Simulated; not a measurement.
# Ba3In2Cl2O5, r2SCAN: a self-consistent calculation at fixed positions

Program: an electronic-structure code (development build), plane waves with its own PAW datasets. The cell is a slab in vacuum. It was generated, and needn't be a real material.

## Input

Lengths are in Å, energies in eV and positions fractional. Keys for the starting density, mixing and convergence are left out.

```yaml
crystal:
  lattice:
    - [12.370853, 0.0, 0.0]
    - [0.766152, -4.521018, 0.0]
    - [0.0, 0.0, 16.002763]
  atoms:
    - { symbol: Ba, position: [0.062771, 0.462847, 0.196922] }
    - { symbol: Ba, position: [0.373477, 0.375541, 0.159074] }
    - { symbol: Ba, position: [0.743173, 0.648686, 0.228277] }
    - { symbol: In, position: [0.852749, 0.990878, 0.088449] }
    - { symbol: In, position: [0.192209, 0.863865, 0.042267] }
    - { symbol: Cl, position: [0.6158, 0.241362, 0.124956] }
    - { symbol: Cl, position: [0.402663, 0.815071, 0.035058] }
    - { symbol: O, position: [0.882835, 0.111713, 0.226303] }
    - { symbol: O, position: [0.822753, 0.587461, 0.102551] }
    - { symbol: O, position: [0.225978, 0.950754, 0.181031] }
    - { symbol: O, position: [0.202566, 0.433862, 0.030906] }
    - { symbol: O, position: [0.009157, 0.04369, 0.084114] }
kpoints:
  mp_grid: { grid: [2, 4, 1], shift: [0.5, 0.0, 0.0] }
magnetization:
  spin_polarized: false
scf:
  occupations: { method: fermi_dirac }
  lower_state_search: "off"
hamiltonian:
  pseudopotentials: { kind: paw }
  xc: r2scan
basis:
  ecutwfc: 500
```

## Result

- Free energy: -34134.5488 eV per cell, -2844.5457 eV per atom (its zero depends on the PAW datasets)
- Energy extrapolated to zero smearing: -34134.5483 eV per cell
- Valence electrons: 100
- k-points at the start of the run: 4
- Spin: not polarised

Electrons near each atom are the smooth valence density's integral over a sphere (radii in Å: Ba 1.40, In 1.40, Cl 1.28, O 0.95). The spheres may overlap, only waves up to 11 Å⁻¹ are summed, and the values aren't ionic charges.

| Atom | Electrons |
|---|---|
| Ba 1 | 7.28 |
| Ba 2 | 7.34 |
| Ba 3 | 7.47 |
| In 4 | 11.61 |
| In 5 | 11.40 |
| Cl 6 | 6.23 |
| Cl 7 | 6.25 |
| O 8 | 5.52 |
| O 9 | 5.68 |
| O 10 | 5.54 |
| O 11 | 5.59 |
| O 12 | 5.60 |

Long-wave Fourier components of the smooth valence density, as its integral over the cell times exp(-iG·r), in electrons:

| h k l | d, Å | Re | Im |
|---|---|---|---|
| 0 0 1 | 16.003 | 63.7 | -61.7 |
| 1 0 0 | 12.197 | 18.8 | -4.61 |
| 1 0 1 | 9.701 | 16.0 | -22.8 |
| 1 0 -1 | 9.701 | 5.46 | 2.57 |
| 0 0 2 | 8.001 | 3.82 | -60.1 |
| 1 0 2 | 6.690 | -0.97 | -25.9 |
| 1 0 -2 | 6.690 | -0.87 | -4.27 |
| 2 0 0 | 6.098 | -18.4 | 9.22 |
| 2 0 1 | 5.699 | -4.62 | 15.1 |
| 2 0 -1 | 5.699 | -19.0 | -4.81 |
| 0 0 3 | 5.334 | -13.8 | -23.9 |
| 1 0 3 | 4.887 | -5.06 | -15.1 |
| 1 0 -3 | 4.887 | 2.50 | -6.85 |
| 2 0 2 | 4.850 | 4.92 | 6.34 |

This state isn't known to be the ground state.
